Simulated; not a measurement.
# Yb3Co9, LDA: a self-consistent calculation at fixed positions

Program: an electronic-structure code (development build), plane waves with its own PAW datasets. The cell is a known structure type with other elements put in, at an estimated volume. It was generated, and needn't be a real material.

## Input

Lengths are in Å, energies in eV and positions fractional. Keys for the starting density, mixing and convergence are left out.

```yaml
crystal:
  lattice:
    - [2.45041055, 4.24423467, 0.0]
    - [-2.45041055, 4.24423467, 0.0]
    - [-2.45041055, 1.41474158, 7.95650833]
  atoms:
    - { symbol: Yb, position: [0.14016, 0.71968, 0.42048] }
    - { symbol: Yb, position: [0.85984, 0.28032, 0.57952] }
    - { symbol: Co, position: [0.5, 0.0, 0.5] }
    - { symbol: Co, position: [0.3334, 0.3332, 0.0002] }
    - { symbol: Co, position: [0.6666, 0.6668, 0.9998] }
    - { symbol: Co, position: [0.58406, 0.83188, 0.24318] }
    - { symbol: Co, position: [0.58406, 0.34088, 0.24318] }
    - { symbol: Co, position: [0.07506, 0.34088, 0.24318] }
    - { symbol: Co, position: [0.41594, 0.16812, 0.75682] }
    - { symbol: Co, position: [0.92494, 0.65912, 0.75682] }
    - { symbol: Co, position: [0.41594, 0.65912, 0.75682] }
    - { symbol: Yb, position: [0.0, 0.0, 0.0] }
kpoints:
  mp_grid: { grid: [4, 5, 3], shift: [0.5, 0.0, 0.0] }
magnetization:
  spin_polarized: false
scf:
  occupations: { method: fermi_dirac }
  lower_state_search: "off"
hamiltonian:
  pseudopotentials: { kind: paw }
  xc: lda
basis:
  ecutwfc: 420
```

## Result

- Free energy: -86247.7394 eV per cell, -7187.3116 eV per atom (its zero depends on the PAW datasets)
- Energy extrapolated to zero smearing: -86247.1693 eV per cell
- Valence electrons: 225
- k-points at the start of the run: 30
- Spin: not polarised

Electrons near each atom are the smooth valence density's integral over a sphere (radii in Å: Yb 1.40, Co 1.39). The spheres may overlap, only waves up to 11 Å⁻¹ are summed, and the values aren't ionic charges.

| Atom | Electrons |
|---|---|
| Yb 1 | 22.24 |
| Yb 2 | 22.24 |
| Co 3 | 16.94 |
| Co 4 | 16.99 |
| Co 5 | 16.99 |
| Co 6 | 17.02 |
| Co 7 | 17.02 |
| Co 8 | 17.02 |
| Co 9 | 17.02 |
| Co 10 | 17.02 |
| Co 11 | 17.02 |
| Yb 12 | 22.16 |

Long-wave Fourier components of the smooth valence density, as its integral over the cell times exp(-iG·r), in electrons:

| h k l | d, Å | Re | Im |
|---|---|---|---|
| 0 0 1 | 7.957 | 3.38 | 0.00 |
| 0 1 1 | 4.179 | -9.13 | 0.00 |
| 1 0 0 | 4.179 | -9.13 | 0.00 |
| 1 1 0 | 4.179 | -9.13 | 0.00 |
| 1 0 -1 | 3.999 | -4.96 | 0.00 |
| 1 1 1 | 3.999 | -4.96 | 0.00 |
| 0 1 0 | 3.999 | -4.96 | 0.00 |
| 0 0 2 | 3.978 | -2.86 | 0.00 |
| 1 0 1 | 3.459 | -1.28 | 0.00 |
| 0 1 2 | 3.459 | -1.29 | 0.00 |
| 1 1 -1 | 3.459 | -1.28 | 0.00 |
| 1 0 -2 | 3.172 | 1.12 | 0.00 |
| 1 1 2 | 3.172 | 1.12 | 0.00 |
| 0 1 -1 | 3.172 | 1.12 | 0.00 |

This state isn't known to be the ground state.
